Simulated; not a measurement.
# Hg2Lu2, a composed functional: a self-consistent calculation at fixed positions

Program: an electronic-structure code (development build), plane waves with its own PAW datasets. The cell is strained, with displaced atoms. It was generated, and needn't be a real material.

## Input

Lengths are in Å, energies in eV and positions fractional. Keys for the starting density, mixing and convergence are left out.

```yaml
crystal:
  lattice:
    - [3.747718, 0.05365, -3.674598]
    - [0.072824, 3.801723, 0.019174]
    - [3.697007, 0.091998, 3.623887]
  atoms:
    - { symbol: Hg, position: [0.982362, 0.978427, 0.018866] }
    - { symbol: Hg, position: [0.532148, 0.960988, 0.463334] }
    - { symbol: Lu, position: [0.990891, 0.489969, 0.500407] }
    - { symbol: Lu, position: [0.472772, 0.486996, 0.017237] }
kpoints:
  mp_grid: { grid: [4, 5, 4], shift: [0.0, 0.5, 0.0] }
magnetization:
  spin_polarized: false
scf:
  occupations: { method: fermi_dirac }
  lower_state_search: "off"
hamiltonian:
  pseudopotentials: { kind: paw }
  xc: { exchange: r2scan, correlation: pbe }
basis:
  ecutwfc: 500
```

## Result

- Free energy: -57136.4737 eV per cell, -14284.1184 eV per atom (its zero depends on the PAW datasets)
- Energy extrapolated to zero smearing: -57136.4485 eV per cell
- Valence electrons: 90
- k-points at the start of the run: 42
- Spin: not polarised

Electrons near each atom are the smooth valence density's integral over a sphere (radii in Å: Hg 1.40, Lu 1.40). The spheres may overlap, only waves up to 11 Å⁻¹ are summed, and the values aren't ionic charges.

| Atom | Electrons |
|---|---|
| Hg 1 | 18.68 |
| Hg 2 | 18.69 |
| Lu 3 | 22.70 |
| Lu 4 | 22.70 |

Long-wave Fourier components of the smooth valence density, as its integral over the cell times exp(-iG·r), in electrons:

| h k l | d, Å | Re | Im |
|---|---|---|---|
| 1 0 0 | 5.247 | 0.52 | 2.86 |
| 0 0 1 | 5.174 | 0.20 | -8.13 |
| 0 1 0 | 3.799 | -9.41 | 2.82 |
| 1 0 1 | 3.720 | -8.86 | -1.95 |
| 1 0 -1 | 3.649 | -9.80 | -9.15 |
| 0 1 1 | 3.114 | 1.41 | -4.13 |
| 1 1 0 | 3.107 | -0.79 | 4.82 |
| 1 -1 0 | 3.049 | 1.18 | 6.77 |
| 0 1 -1 | 3.013 | -0.12 | 0.81 |
| 1 1 1 | 2.711 | 54.1 | 8.73 |
| 1 -1 -1 | 2.646 | 51.0 | -2.88 |
| 2 0 0 | 2.623 | 51.3 | 5.15 |
| 1 1 -1 | 2.618 | 51.3 | 9.34 |
| 1 -1 1 | 2.608 | 52.7 | -4.34 |

This state isn't known to be the ground state.
